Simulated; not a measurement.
# Zn2Pd2, a composed functional: a self-consistent calculation at fixed positions

Program: an electronic-structure code (development build), plane waves with its own PAW datasets. The cell is strained, with displaced atoms. It was generated, and needn't be a real material.

## Input

Lengths are in Å, energies in eV and positions fractional. Keys for the starting density, mixing and convergence are left out.

```yaml
crystal:
  lattice:
    - [4.201878, -0.010613, 0.057068]
    - [-0.010613, 3.969177, -0.014785]
    - [0.046573, -0.012066, 3.333279]
  atoms:
    - { symbol: Zn, position: [0.969505, 0.503421, 0.444896] }
    - { symbol: Zn, position: [0.495176, 0.986964, 0.491886] }
    - { symbol: Pd, position: [0.006907, 0.967221, 0.012938] }
    - { symbol: Pd, position: [0.469208, 0.516728, 0.008094] }
kpoints:
  mp_grid: { grid: [4, 5, 5], shift: [0.5, 0.0, 0.0] }
magnetization:
  spin_polarized: false
scf:
  occupations: { method: fermi_dirac }
  lower_state_search: "off"
hamiltonian:
  pseudopotentials: { kind: paw }
  xc:
    exchange: { pbe: { weight: 1.0, kappa: 0.786, mu: 0.1922 } }
    correlation: pbe
basis:
  ecutwfc: 420
```

## Result

- Free energy: -20518.9937 eV per cell, -5129.7484 eV per atom (its zero depends on the PAW datasets)
- Energy extrapolated to zero smearing: -20518.9648 eV per cell
- Valence electrons: 60
- k-points at the start of the run: 50
- Spin: not polarised

Electrons near each atom are the smooth valence density's integral over a sphere (radii in Å: Zn 1.40, Pd 1.40). The spheres may overlap, only waves up to 11 Å⁻¹ are summed, and the values aren't ionic charges.

| Atom | Electrons |
|---|---|
| Zn 1 | 11.59 |
| Zn 2 | 11.51 |
| Pd 3 | 17.50 |
| Pd 4 | 17.50 |

Long-wave Fourier components of the smooth valence density, as its integral over the cell times exp(-iG·r), in electrons:

| h k l | d, Å | Re | Im |
|---|---|---|---|
| 1 0 0 | 4.201 | 0.08 | -1.79 |
| 0 1 0 | 3.969 | -0.25 | 5.32 |
| 0 0 1 | 3.332 | 7.86 | -5.18 |
| 1 -1 0 | 2.892 | 5.43 | -0.79 |
| 1 1 0 | 2.878 | 6.01 | 0.50 |
| 1 0 1 | 2.646 | 1.10 | -6.15 |
| 1 0 -1 | 2.576 | 0.39 | -1.02 |
| 0 1 -1 | 2.561 | -0.92 | 0.41 |
| 0 1 1 | 2.543 | -0.28 | 4.22 |
| 1 -1 1 | 2.211 | 28.9 | 2.97 |
| 1 1 1 | 2.193 | 29.4 | 5.48 |
| 1 1 -1 | 2.163 | 29.6 | 2.36 |
| 1 -1 -1 | 2.159 | 29.2 | -0.15 |
| 2 0 0 | 2.100 | 28.0 | 5.18 |

This state isn't known to be the ground state.
